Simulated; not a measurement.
# Zn3Ca, ωPBEh: a self-consistent calculation at fixed positions

Program: an electronic-structure code (development build), plane waves with its own PAW datasets. The cell is a known structure type with other elements put in, then strained and with its atoms displaced. It was generated, and needn't be a real material.

## Input

Lengths are in Å, energies in eV and positions fractional. Keys for the starting density, mixing and convergence are left out.

```yaml
crystal:
  lattice:
    - [4.067226, 0.062942, 0.030794]
    - [0.062942, 4.110845, -0.073565]
    - [0.030794, -0.073565, 4.162112]
  atoms:
    - { symbol: Zn, position: [0.069814, 0.49842, 0.512068] }
    - { symbol: Zn, position: [0.4901, 0.005677, 0.496891] }
    - { symbol: Zn, position: [0.483251, 0.50442, 0.996884] }
    - { symbol: Ca, position: [0.982709, 0.974609, 0.041678] }
kpoints:
  mp_grid: { grid: [3, 3, 3], shift: [0, 0, 0] }
magnetization:
  spin_polarized: false
scf:
  occupations: { method: fermi_dirac }
hamiltonian:
  pseudopotentials: { kind: paw }
  xc: wpbeh
basis:
  ecutwfc: 420
```

## Result

The hybrid ran on the mesh above. Its free energy and density were then corrected to a 5×5×4 mesh, by adding the change that a PBE run showed between the two meshes.

- Free energy: -11775.5090 eV per cell, -2943.8772 eV per atom (its zero depends on the PAW datasets)
- Valence electrons: 46
- k-points at the start of the run: 14
- Spin: not polarised

Electrons near each atom are the smooth valence density's integral over a sphere (radii in Å: Zn 1.40, Ca 1.40). The spheres may overlap, only waves up to 11 Å⁻¹ are summed, and the values aren't ionic charges.

| Atom | Electrons |
|---|---|
| Zn 1 | 11.30 |
| Zn 2 | 11.27 |
| Zn 3 | 11.26 |
| Ca 4 | 8.67 |

Long-wave Fourier components of the smooth valence density, as its integral over the cell times exp(-iG·r), in electrons:

| h k l | d, Å | Re | Im |
|---|---|---|---|
| 0 0 1 | 4.160 | -2.92 | -1.11 |
| 0 1 0 | 4.107 | -2.80 | 0.96 |
| 1 0 0 | 4.065 | -3.60 | -5.00 |
| 0 1 -1 | 2.977 | -3.37 | 3.85 |
| 1 1 0 | 2.936 | -2.34 | 5.33 |
| 1 0 1 | 2.931 | -1.83 | 2.92 |
| 1 0 -1 | 2.885 | -2.65 | 4.50 |
| 0 1 1 | 2.872 | -2.87 | -0.89 |
| 1 -1 0 | 2.845 | -2.08 | 3.58 |
| 1 1 -1 | 2.415 | 25.5 | 0.21 |
| 1 -1 1 | 2.389 | 25.0 | -3.04 |
| 1 1 1 | 2.382 | 25.3 | -2.43 |
| 1 -1 -1 | 2.310 | 25.1 | -0.30 |
| 0 0 2 | 2.080 | 23.0 | -2.41 |

This state isn't known to be the ground state.
